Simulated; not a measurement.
# Li2HgCd, PBE with spin-orbit coupling: a self-consistent calculation at fixed positions

Program: an electronic-structure code (development build), plane waves with its own PAW datasets. The cell is a known structure type with other elements put in, then strained and with its atoms displaced. It was generated, and needn't be a real material.

## Input

Lengths are in Å, energies in eV and positions fractional. Keys for the starting density, mixing and convergence are left out.

```yaml
crystal:
  lattice:
    - [0.117885, 3.459604, 3.471519]
    - [3.421435, 0.098229, 3.491176]
    - [3.446276, 3.504102, 0.073387]
  atoms:
    - { symbol: Li, position: [0.243749, 0.253753, 0.252167] }
    - { symbol: Hg, position: [0.010462, 0.996211, 0.999376] }
    - { symbol: Cd, position: [0.742832, 0.744361, 0.757562] }
    - { symbol: Li, position: [0.504539, 0.5123, 0.495139] }
kpoints:
  mp_grid: { grid: [5, 5, 5], shift: [0.5, 0.5, 0.5] }
magnetization:
  noncollinear: true
  spin_orbit: true
scf:
  occupations: { method: fermi_dirac, width: 0.0449 }
hamiltonian:
  pseudopotentials: { kind: paw_fr }
  xc: pbe
basis:
  ecutwfc: 420
```

## Result

- Free energy: -22521.8117 eV per cell, -5630.4529 eV per atom (its zero depends on the PAW datasets)
- Energy extrapolated to zero smearing: -22521.8057 eV per cell
- Valence electrons: 46
- k-points at the start of the run: 63
- Spin: spinor wavefunctions, with every site's spin moment under 0.01 μB

Electrons near each atom are the smooth valence density's integral over a sphere (radii in Å: Li 1.40, Hg 1.40, Cd 1.40). The spheres may overlap, only waves up to 11 Å⁻¹ are summed, and the values aren't ionic charges.

| Atom | Electrons |
|---|---|
| Li 1 | 2.55 |
| Hg 2 | 18.60 |
| Cd 3 | 18.73 |
| Li 4 | 2.53 |

Long-wave Fourier components of the smooth valence density, as its integral over the cell times exp(-iG·r), in electrons:

| h k l | d, Å | Re | Im |
|---|---|---|---|
| 1 1 1 | 4.057 | 13.7 | -14.1 |
| 0 0 1 | 3.943 | 13.6 | 13.5 |
| 0 1 0 | 3.905 | 12.3 | 14.0 |
| 1 0 0 | 3.873 | 12.2 | 12.5 |
| 1 1 0 | 3.443 | -0.76 | -1.98 |
| 1 0 1 | 3.430 | -0.82 | -0.85 |
| 0 1 1 | 3.372 | -0.82 | 0.55 |
| 1 1 2 | 2.456 | 24.9 | -0.61 |
| 2 1 1 | 2.448 | 24.7 | -0.26 |
| 1 2 1 | 2.442 | 24.7 | 0.35 |
| 0 1 -1 | 2.412 | 24.4 | 0.94 |
| 1 0 -1 | 2.377 | 24.1 | 0.33 |
| 1 -1 0 | 2.356 | 23.9 | -0.58 |
| 2 2 1 | 2.104 | 5.70 | 7.81 |

This state isn't known to be the ground state.
